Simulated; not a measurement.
# PAg3Ba6, PBEsol: a self-consistent calculation at fixed positions

Program: an electronic-structure code (development build), plane waves with its own PAW datasets. The system is an isolated atom, molecule or cluster in a periodic box.

## Input

Lengths are in Å, energies in eV and positions fractional. Keys for the starting density, mixing and convergence are left out.

```yaml
crystal:
  lattice:
    - [14.481072, 0.0, 0.0]
    - [0.0, 14.481072, 0.0]
    - [0.0, 0.0, 14.481072]
  atoms:
    - { symbol: P, position: [0.5, 0.5, 0.5] }
    - { symbol: Ag, position: [0.5, 0.319389755, 0.5] }
    - { symbol: Ba, position: [0.343586931, 0.409694877, 0.346424303] }
    - { symbol: Ag, position: [0.343571288, 0.590332217, 0.5] }
    - { symbol: Ba, position: [0.343586931, 0.409694877, 0.653575697] }
    - { symbol: Ba, position: [0.656444355, 0.409694877, 0.346424303] }
    - { symbol: Ag, position: [0.656428712, 0.590332217, 0.5] }
    - { symbol: Ba, position: [0.656444355, 0.409694877, 0.653575697] }
    - { symbol: Ba, position: [0.500015643, 0.680637339, 0.346424303] }
    - { symbol: Ba, position: [0.500015643, 0.680637339, 0.653575697] }
kpoints:
  mp_grid: { grid: [1, 1, 1], shift: [0.0, 0.0, 0.0] }
magnetization:
  spin_polarized: false
scf:
  occupations: { method: fermi_dirac }
  lower_state_search: "off"
hamiltonian:
  pseudopotentials: { kind: paw }
  xc: pbesol
basis:
  ecutwfc: 420
```

## Result

- Free energy: -58476.1536 eV per cell, -5847.6154 eV per atom (its zero depends on the PAW datasets)
- Energy extrapolated to zero smearing: -58475.8030 eV per cell
- Valence electrons: 122
- k-points at the start of the run: 1
- Spin: not polarised

Electrons near each atom are the smooth valence density's integral over a sphere (radii in Å: P 1.39, Ag 1.40, Ba 1.40). The spheres may overlap, only waves up to 11 Å⁻¹ are summed, and the values aren't ionic charges.

| Atom | Electrons |
|---|---|
| P 1 | 4.34 |
| Ag 2 | 18.00 |
| Ba 3 | 7.31 |
| Ag 4 | 18.00 |
| Ba 5 | 7.31 |
| Ba 6 | 7.31 |
| Ag 7 | 18.00 |
| Ba 8 | 7.31 |
| Ba 9 | 7.31 |
| Ba 10 | 7.31 |

Long-wave Fourier components of the smooth valence density, as its integral over the cell times exp(-iG·r), in electrons:

| h k l | d, Å | Re | Im |
|---|---|---|---|
| 0 0 1 | 14.481 | -93.5 | 0.00 |
| 0 1 0 | 14.481 | -84.0 | 0.21 |
| 1 0 0 | 14.481 | -84.0 | 0.00 |
| 0 1 1 | 10.240 | 64.7 | -1.47 |
| 0 1 -1 | 10.240 | 64.7 | -1.47 |
| 1 0 1 | 10.240 | 64.7 | 0.00 |
| 1 0 -1 | 10.240 | 64.7 | 0.00 |
| 1 1 0 | 10.240 | 53.9 | 0.64 |
| 1 -1 0 | 10.240 | 53.9 | -0.65 |
| 1 1 1 | 8.361 | -41.8 | -2.78 |
| 1 1 -1 | 8.361 | -41.8 | -2.78 |
| 1 -1 1 | 8.361 | -41.8 | 2.79 |
| 1 -1 -1 | 8.361 | -41.8 | 2.79 |
| 0 0 2 | 7.240 | 42.0 | 0.00 |

This state isn't known to be the ground state.
